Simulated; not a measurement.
# CaSn2, r2SCAN: a self-consistent calculation at fixed positions

Program: an electronic-structure code (development build), plane waves with its own PAW datasets. The cell is a known structure type with other elements put in, then strained and with its atoms displaced. It was generated, and needn't be a real material.

## Input

Lengths are in Å, energies in eV and positions fractional. Keys for the starting density, mixing and convergence are left out.

```yaml
crystal:
  lattice:
    - [4.164696, -0.131814, -0.100014]
    - [-2.196502, 3.743087, 0.020626]
    - [-0.12587, -0.042697, 5.312127]
  atoms:
    - { symbol: Ca, position: [0.023707, 0.12407, 0.951884] }
    - { symbol: Sn, position: [0.326214, 0.626418, 0.413961] }
    - { symbol: Sn, position: [0.617484, 0.257963, 0.642922] }
kpoints:
  mp_grid: { grid: [5, 5, 4], shift: [0.5, 0.5, 0.5] }
magnetization:
  spin_polarized: false
scf:
  occupations: { method: methfessel_paxton, width: 0.0258 }
  lower_state_search: "off"
hamiltonian:
  pseudopotentials: { kind: paw }
  xc: r2scan
basis:
  ecutwfc: 500
```

## Result

- Free energy: -13898.8444 eV per cell, -4632.9481 eV per atom (its zero depends on the PAW datasets)
- Energy extrapolated to zero smearing: -13898.8444 eV per cell
- Valence electrons: 38
- k-points at the start of the run: 50
- Spin: not polarised

Electrons near each atom are the smooth valence density's integral over a sphere (radii in Å: Ca 1.40, Sn 1.40). The spheres may overlap, only waves up to 11 Å⁻¹ are summed, and the values aren't ionic charges.

| Atom | Electrons |
|---|---|
| Ca 1 | 8.59 |
| Sn 2 | 12.46 |
| Sn 3 | 12.64 |

Long-wave Fourier components of the smooth valence density, as its integral over the cell times exp(-iG·r), in electrons:

| h k l | d, Å | Re | Im |
|---|---|---|---|
| 0 0 1 | 5.307 | -9.44 | 5.45 |
| 1 -1 0 | 3.718 | -3.95 | 5.57 |
| 0 1 0 | 3.671 | -2.67 | -7.40 |
| 1 0 0 | 3.522 | -4.97 | -2.93 |
| 1 -1 -1 | 3.095 | 1.69 | 1.88 |
| 0 1 -1 | 3.045 | -1.76 | -7.68 |
| 1 0 -1 | 3.004 | 20.1 | 3.15 |
| 1 -1 1 | 2.998 | 17.6 | -1.05 |
| 0 1 1 | 2.994 | 19.6 | 0.18 |
| 1 0 1 | 2.869 | 4.19 | 0.83 |
| 0 0 2 | 2.654 | 5.82 | 2.20 |
| 1 -1 -2 | 2.196 | 13.3 | 1.70 |
| 1 0 -2 | 2.172 | -5.53 | -7.83 |
| 1 -2 0 | 2.170 | 10.4 | -2.01 |

This state isn't known to be the ground state.
